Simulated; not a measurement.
# Bi2O4Br2Sr2, r2SCAN: a self-consistent calculation at fixed positions

Program: an electronic-structure code (development build), plane waves with its own PAW datasets. The cell is disordered. It was generated, and needn't be a real material.

## Input

Lengths are in Å, energies in eV and positions fractional. Keys for the starting density, mixing and convergence are left out.

```yaml
crystal:
  lattice:
    - [6.377148, -1.189632, 0.353438]
    - [-0.748185, 6.0665, 0.084698]
    - [-0.155744, -1.582906, 6.017052]
  atoms:
    - { symbol: Bi, position: [0.993833, 0.642191, 0.471347] }
    - { symbol: Bi, position: [0.203791, 0.753879, 0.918258] }
    - { symbol: O, position: [0.86108, 0.200533, 0.452783] }
    - { symbol: O, position: [0.060256, 0.413784, 0.099583] }
    - { symbol: O, position: [0.18649, 0.252098, 0.831575] }
    - { symbol: O, position: [0.03242, 0.124263, 0.180475] }
    - { symbol: Br, position: [0.691236, 0.890129, 0.677385] }
    - { symbol: Br, position: [0.809109, 0.358208, 0.825125] }
    - { symbol: Sr, position: [0.448956, 0.241408, 0.310794] }
    - { symbol: Sr, position: [0.667438, 0.766733, 0.144891] }
kpoints:
  mp_grid: { grid: [3, 3, 3], shift: [0.0, 0.0, 0.5] }
magnetization:
  spin_polarized: false
scf:
  occupations: { method: fermi_dirac }
  lower_state_search: "off"
hamiltonian:
  pseudopotentials: { kind: paw }
  xc: r2scan
basis:
  ecutwfc: 500
```

## Result

- Free energy: -39782.0610 eV per cell, -3978.2061 eV per atom (its zero depends on the PAW datasets)
- Energy extrapolated to zero smearing: -39781.9567 eV per cell
- Valence electrons: 88
- k-points at the start of the run: 14
- Spin: not polarised

Electrons near each atom are the smooth valence density's integral over a sphere (radii in Å: Bi 1.40, O 0.95, Br 1.40, Sr 1.40). The spheres may overlap, only waves up to 11 Å⁻¹ are summed, and the values aren't ionic charges.

| Atom | Electrons |
|---|---|
| Bi 1 | 12.70 |
| Bi 2 | 12.70 |
| O 3 | 5.40 |
| O 4 | 5.40 |
| O 5 | 5.31 |
| O 6 | 5.35 |
| Br 7 | 6.14 |
| Br 8 | 6.13 |
| Sr 9 | 7.92 |
| Sr 10 | 8.02 |

Long-wave Fourier components of the smooth valence density, as the integral over the cell of the density times exp(-iG·r), in electrons:

| h k l | d, Å | Re | Im |
|---|---|---|---|
| 1 0 0 | 6.195 | 21.5 | -0.71 |
| 0 0 1 | 6.048 | 4.96 | -4.30 |
| 0 1 0 | 5.681 | -4.40 | 3.12 |
| 1 -1 0 | 4.974 | -9.87 | 1.94 |
| 0 1 -1 | 4.700 | 6.66 | 3.42 |
| 1 0 1 | 4.336 | 1.15 | -12.5 |
| 1 0 -1 | 4.319 | -5.54 | -14.2 |
| 1 -1 1 | 4.284 | 0.92 | -0.14 |
| 0 1 1 | 3.743 | -4.82 | 2.28 |
| 1 1 0 | 3.684 | -7.92 | 2.34 |
| 1 -1 -1 | 3.513 | 2.19 | 15.0 |
| 1 1 -1 | 3.368 | 2.92 | -15.9 |
| 2 -1 0 | 3.132 | -17.7 | 6.24 |
| 2 0 0 | 3.098 | 1.44 | -8.79 |

This state isn't known to be the ground state.
